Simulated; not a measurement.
# Li4H2Ge6, r2SCAN with spin-orbit coupling: a self-consistent calculation at fixed positions

Program: an electronic-structure code (development build), plane waves with its own PAW datasets. The cell is a known structure type with other elements put in, then strained and with its atoms displaced. It was generated, and needn't be a real material.

## Input

Lengths are in Å, energies in eV and positions fractional. Keys for the starting density, mixing and convergence are left out.

```yaml
crystal:
  lattice:
    - [5.145751, -0.036564, -0.042019]
    - [2.607416, -4.607903, -0.206314]
    - [1.450693, -0.538933, -13.673164]
  atoms:
    - { symbol: Li, position: [0.966345, 0.669985, 0.068745] }
    - { symbol: Li, position: [0.363226, 0.672388, 0.937125] }
    - { symbol: Li, position: [0.041852, 0.31241, 0.934102] }
    - { symbol: Li, position: [0.636408, 0.320606, 0.063839] }
    - { symbol: H, position: [0.252645, 0.004698, 0.156243] }
    - { symbol: H, position: [0.748768, 0.995552, 0.837475] }
    - { symbol: Ge, position: [0.335338, 0.704141, 0.079962] }
    - { symbol: Ge, position: [0.974309, 0.706606, 0.917302] }
    - { symbol: Ge, position: [0.653029, 0.313948, 0.919985] }
    - { symbol: Ge, position: [0.033466, 0.291453, 0.07956] }
    - { symbol: Ge, position: [0.632947, 0.00419, 0.137378] }
    - { symbol: Ge, position: [0.355551, 0.002581, 0.86618] }
kpoints:
  mp_grid: { grid: [4, 4, 2], shift: [0.5, 0.5, 0.5] }
magnetization:
  noncollinear: true
  spin_orbit: true
scf:
  occupations: { method: fermi_dirac }
hamiltonian:
  pseudopotentials: { kind: paw_fr }
  xc: r2scan
basis:
  ecutwfc: 500
```

## Result

- Free energy: -26631.7879 eV per cell, -2219.3157 eV per atom (its zero depends on the PAW datasets)
- Energy extrapolated to zero smearing: -26631.7300 eV per cell
- Valence electrons: 98
- k-points at the start of the run: 16
- Spin: spinor wavefunctions, with every site's spin moment under 0.01 μB

Electrons near each atom are the smooth valence density's integral over a sphere (radii in Å: Li 1.40, H 0.66, Ge 1.40). The spheres may overlap, only waves up to 11 Å⁻¹ are summed, and the values aren't ionic charges.

| Atom | Electrons |
|---|---|
| Li 1 | 5.02 |
| Li 2 | 5.90 |
| Li 3 | 5.15 |
| Li 4 | 5.50 |
| H 5 | 0.68 |
| H 6 | 0.64 |
| Ge 7 | 13.22 |
| Ge 8 | 13.22 |
| Ge 9 | 13.24 |
| Ge 10 | 13.33 |
| Ge 11 | 12.93 |
| Ge 12 | 12.95 |

Long-wave Fourier components of the smooth valence density, as its integral over the cell times exp(-iG·r), in electrons:

| h k l | d, Å | Re | Im |
|---|---|---|---|
| 0 0 1 | 13.629 | 77.6 | -0.01 |
| 0 0 2 | 6.814 | 30.3 | 0.24 |
| 0 1 0 | 4.579 | 6.52 | -0.26 |
| 0 0 3 | 4.543 | -15.2 | 0.53 |
| 1 1 0 | 4.475 | -0.75 | -0.47 |
| 1 0 0 | 4.453 | -3.16 | -1.67 |
| 0 1 1 | 4.447 | -0.47 | -1.03 |
| 1 1 1 | 4.436 | 4.02 | -0.11 |
| 1 0 1 | 4.310 | 2.76 | -1.08 |
| 0 1 -1 | 4.240 | 0.54 | 0.55 |
| 1 0 -1 | 4.160 | -1.95 | -1.98 |
| 1 1 -1 | 4.088 | 1.35 | -1.17 |
| 1 1 2 | 4.002 | 7.33 | -0.28 |
| 0 1 2 | 3.947 | -13.9 | -1.21 |

This state isn't known to be the ground state.
